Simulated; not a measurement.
# H6In2Be2, BLYP: a self-consistent calculation at fixed positions

Program: an electronic-structure code (development build), plane waves with its own PAW datasets. The cell is a known structure type with other elements put in, then strained and with its atoms displaced. It was generated, and needn't be a real material.

## Input

Lengths are in Å, energies in eV and positions fractional. Keys for the starting density, mixing and convergence are left out.

```yaml
crystal:
  lattice:
    - [4.548544, -0.066564, -0.02091]
    - [-0.077521, 5.274641, 0.064223]
    - [-2.190577, 0.112348, 6.774564]
  atoms:
    - { symbol: H, position: [0.913675, 0.230768, 0.64858] }
    - { symbol: H, position: [0.061, 0.719511, 0.396534] }
    - { symbol: In, position: [0.180576, 0.714477, 0.778918] }
    - { symbol: In, position: [0.819307, 0.270218, 0.253951] }
    - { symbol: H, position: [0.71177, 0.45696, 0.826482] }
    - { symbol: H, position: [0.313354, 0.96111, 0.159293] }
    - { symbol: H, position: [0.309948, 0.549553, 0.163179] }
    - { symbol: H, position: [0.67345, 0.037175, 0.818368] }
    - { symbol: Be, position: [0.772419, 0.24308, 0.727823] }
    - { symbol: Be, position: [0.229051, 0.733645, 0.238548] }
kpoints:
  mp_grid: { grid: [4, 4, 3], shift: [0.0, 0.0, 0.5] }
magnetization:
  spin_polarized: false
scf:
  occupations: { method: fermi_dirac, width: 0.0743 }
  lower_state_search: "off"
hamiltonian:
  pseudopotentials: { kind: paw }
  xc: blyp
basis:
  ecutwfc: 420
```

## Result

- Free energy: -11504.9578 eV per cell, -1150.4958 eV per atom (its zero depends on the PAW datasets)
- Energy extrapolated to zero smearing: -11504.9575 eV per cell
- Valence electrons: 36
- k-points at the start of the run: 26
- Spin: not polarised

Electrons near each atom are the smooth valence density's integral over a sphere (radii in Å: H 0.66, In 1.40, Be 1.31). The spheres may overlap, only waves up to 11 Å⁻¹ are summed, and the values aren't ionic charges.

| Atom | Electrons |
|---|---|
| H 1 | 0.91 |
| H 2 | 0.66 |
| In 3 | 11.25 |
| In 4 | 11.23 |
| H 5 | 0.69 |
| H 6 | 0.70 |
| H 7 | 0.77 |
| H 8 | 0.71 |
| Be 9 | 2.74 |
| Be 10 | 2.30 |

Long-wave Fourier components of the smooth valence density, as its integral over the cell times exp(-iG·r), in electrons:

| h k l | d, Å | Re | Im |
|---|---|---|---|
| 0 0 1 | 6.763 | 2.26 | 0.19 |
| 0 1 0 | 5.272 | -3.69 | -0.16 |
| 1 0 0 | 4.321 | 8.78 | 0.15 |
| 1 0 -1 | 4.299 | -12.8 | -2.28 |
| 0 1 1 | 4.207 | -14.7 | 1.52 |
| 0 1 -1 | 4.110 | 14.0 | 2.46 |
| 1 -1 -1 | 3.391 | -4.49 | -0.13 |
| 0 0 2 | 3.381 | -19.5 | 2.83 |
| 1 -1 0 | 3.376 | -19.4 | 1.05 |
| 1 1 0 | 3.309 | 16.1 | 0.73 |
| 1 1 -1 | 3.275 | 9.01 | 1.08 |
| 1 0 1 | 3.215 | 8.47 | -1.69 |
| 1 0 -2 | 3.188 | -6.38 | -2.39 |
| 0 1 2 | 2.878 | -0.63 | 0.16 |

This state isn't known to be the ground state.
